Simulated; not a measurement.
# F5KAgCs2, r2SCAN: a self-consistent calculation at fixed positions

Program: an electronic-structure code (development build), plane waves with its own PAW datasets. The cell is a crystal's, with a point defect. It was generated, and needn't be a real material.

## Input

Lengths are in Å, energies in eV and positions fractional. Keys for the starting density, mixing and convergence are left out.

```yaml
crystal:
  lattice:
    - [0.057507, 4.639552, 4.626279]
    - [4.648347, 0.023994, 4.659793]
    - [4.657558, 4.682276, 0.014783]
  atoms:
    - { symbol: F, position: [0.766437, 0.240592, 0.236842] }
    - { symbol: F, position: [0.235749, 0.767675, 0.777738] }
    - { symbol: F, position: [0.764118, 0.23217, 0.776645] }
    - { symbol: F, position: [0.225195, 0.235782, 0.775114] }
    - { symbol: F, position: [0.768773, 0.771244, 0.243563] }
    - { symbol: K, position: [0.50076, 0.494355, 0.503632] }
    - { symbol: Ag, position: [0.993893, 0.994184, 0.008567] }
    - { symbol: Cs, position: [0.259208, 0.234736, 0.255197] }
    - { symbol: Cs, position: [0.750658, 0.743541, 0.749441] }
kpoints:
  mp_grid: { grid: [4, 4, 4], shift: [0.0, 0.5, 0.5] }
magnetization:
  spin_polarized: false
scf:
  occupations: { method: fermi_dirac, width: 0.0583 }
  lower_state_search: "off"
hamiltonian:
  pseudopotentials: { kind: paw }
  xc: r2scan
basis:
  ecutwfc: 500
```

## Result

- Free energy: -24573.5586 eV per cell, -2730.3954 eV per atom (its zero depends on the PAW datasets)
- Energy extrapolated to zero smearing: -24573.5219 eV per cell
- Valence electrons: 81
- k-points at the start of the run: 32
- Spin: not polarised

Electrons near each atom are the smooth valence density's integral over a sphere (radii in Å: F 0.96, K 1.40, Ag 1.40, Cs 1.40). The spheres may overlap, only waves up to 11 Å⁻¹ are summed, and the values aren't ionic charges.

| Atom | Electrons |
|---|---|
| F 1 | 6.68 |
| F 2 | 6.69 |
| F 3 | 6.73 |
| F 4 | 6.68 |
| F 5 | 6.69 |
| K 6 | 7.92 |
| Ag 7 | 17.99 |
| Cs 8 | 6.67 |
| Cs 9 | 6.67 |

Long-wave Fourier components of the smooth valence density, as its integral over the cell times exp(-iG·r), in electrons:

| h k l | d, Å | Re | Im |
|---|---|---|---|
| 1 1 1 | 5.391 | 13.8 | 6.76 |
| 0 0 1 | 5.367 | 13.0 | 5.85 |
| 0 1 0 | 5.353 | 12.8 | -6.48 |
| 1 0 0 | 5.302 | 12.5 | 7.45 |
| 1 0 1 | 4.649 | 31.2 | 0.43 |
| 1 1 0 | 4.635 | 18.3 | 0.73 |
| 0 1 1 | 4.624 | 18.2 | -1.27 |
| 1 1 2 | 3.302 | 20.7 | 1.26 |
| 1 2 1 | 3.291 | 9.19 | 3.59 |
| 0 1 -1 | 3.289 | 20.4 | 0.38 |
| 2 1 1 | 3.276 | 20.5 | 1.50 |
| 1 0 -1 | 3.257 | 8.93 | 0.35 |
| 1 -1 0 | 3.255 | 20.0 | 0.46 |
| 1 0 2 | 2.813 | 7.52 | -5.92 |

This state isn't known to be the ground state.
